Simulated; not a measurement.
# Pr8Si6, r2SCAN: a self-consistent calculation at fixed positions

Program: an electronic-structure code (development build), plane waves with its own PAW datasets. The cell is a known structure type with other elements put in, at an estimated volume. It was generated, and needn't be a real material.

## Input

Lengths are in Å, energies in eV and positions fractional. Keys for the starting density, mixing and convergence are left out.

```yaml
crystal:
  lattice:
    - [-4.561825, 4.561825, 4.561825]
    - [4.561825, -4.561825, 4.561825]
    - [4.561825, 4.561825, -4.561825]
  atoms:
    - { symbol: Pr, position: [0.148, 0.148, 0.148] }
    - { symbol: Pr, position: [0.852, 0.5, 0.0] }
    - { symbol: Pr, position: [0.5, 0.0, 0.352] }
    - { symbol: Pr, position: [0.0, 0.852, 0.5] }
    - { symbol: Pr, position: [0.352, 0.5, 0.0] }
    - { symbol: Pr, position: [0.648, 0.648, 0.648] }
    - { symbol: Pr, position: [0.0, 0.352, 0.5] }
    - { symbol: Pr, position: [0.5, 0.0, 0.852] }
    - { symbol: Si, position: [0.25, 0.625, 0.375] }
    - { symbol: Si, position: [0.375, 0.25, 0.625] }
    - { symbol: Si, position: [0.75, 0.875, 0.125] }
    - { symbol: Si, position: [0.125, 0.75, 0.875] }
    - { symbol: Si, position: [0.625, 0.375, 0.25] }
    - { symbol: Si, position: [0.875, 0.125, 0.75] }
kpoints:
  mp_grid: { grid: [3, 3, 3], shift: [0.0, 0.0, 0.0] }
magnetization:
  spin_polarized: false
scf:
  occupations: { method: cold, width: 0.0181 }
  lower_state_search: standard
hamiltonian:
  pseudopotentials: { kind: paw }
  xc: r2scan
basis:
  ecutwfc: 500
```

## Result

- Free energy: -59421.6981 eV per cell, -4244.4070 eV per atom (its zero depends on the PAW datasets)
- Energy extrapolated to zero smearing: -59421.6972 eV per cell
- Valence electrons: 128
- k-points at the start of the run: 4
- Spin: not polarised

Electrons near each atom are the smooth valence density's integral over a sphere (radii in Å: Pr 1.40, Si 1.40). The spheres may overlap, only waves up to 11 Å⁻¹ are summed, and the values aren't ionic charges.

| Atom | Electrons |
|---|---|
| Pr 1 | 10.38 |
| Pr 2 | 10.38 |
| Pr 3 | 10.38 |
| Pr 4 | 10.38 |
| Pr 5 | 10.38 |
| Pr 6 | 10.38 |
| Pr 7 | 10.38 |
| Pr 8 | 10.38 |
| Si 9 | 3.24 |
| Si 10 | 3.24 |
| Si 11 | 3.24 |
| Si 12 | 3.24 |
| Si 13 | 3.24 |
| Si 14 | 3.24 |

Long-wave Fourier components of the smooth valence density, as its integral over the cell times exp(-iG·r), in electrons:

| h k l | d, Å | Re | Im |
|---|---|---|---|
| 0 1 1 | 3.725 | -14.8 | -8.60 |
| 0 1 -2 | 3.725 | -14.8 | -8.60 |
| 0 2 -1 | 3.725 | 14.8 | -8.60 |
| 1 0 1 | 3.725 | -14.8 | -8.60 |
| 1 0 -2 | 3.725 | 14.8 | 8.60 |
| 1 1 0 | 3.725 | -14.8 | -8.60 |
| 1 1 -2 | 3.725 | 14.8 | 8.60 |
| 1 -2 0 | 3.725 | -14.8 | -8.60 |
| 1 -2 1 | 3.725 | 14.8 | 8.60 |
| 2 0 -1 | 3.725 | -14.8 | 8.60 |
| 2 -1 0 | 3.725 | 14.8 | -8.60 |
| 2 -1 -1 | 3.725 | 14.8 | -8.60 |
| 0 0 2 | 3.226 | 14.9 | 0.00 |
| 0 2 0 | 3.226 | 14.9 | 0.00 |

This state isn't known to be the ground state.
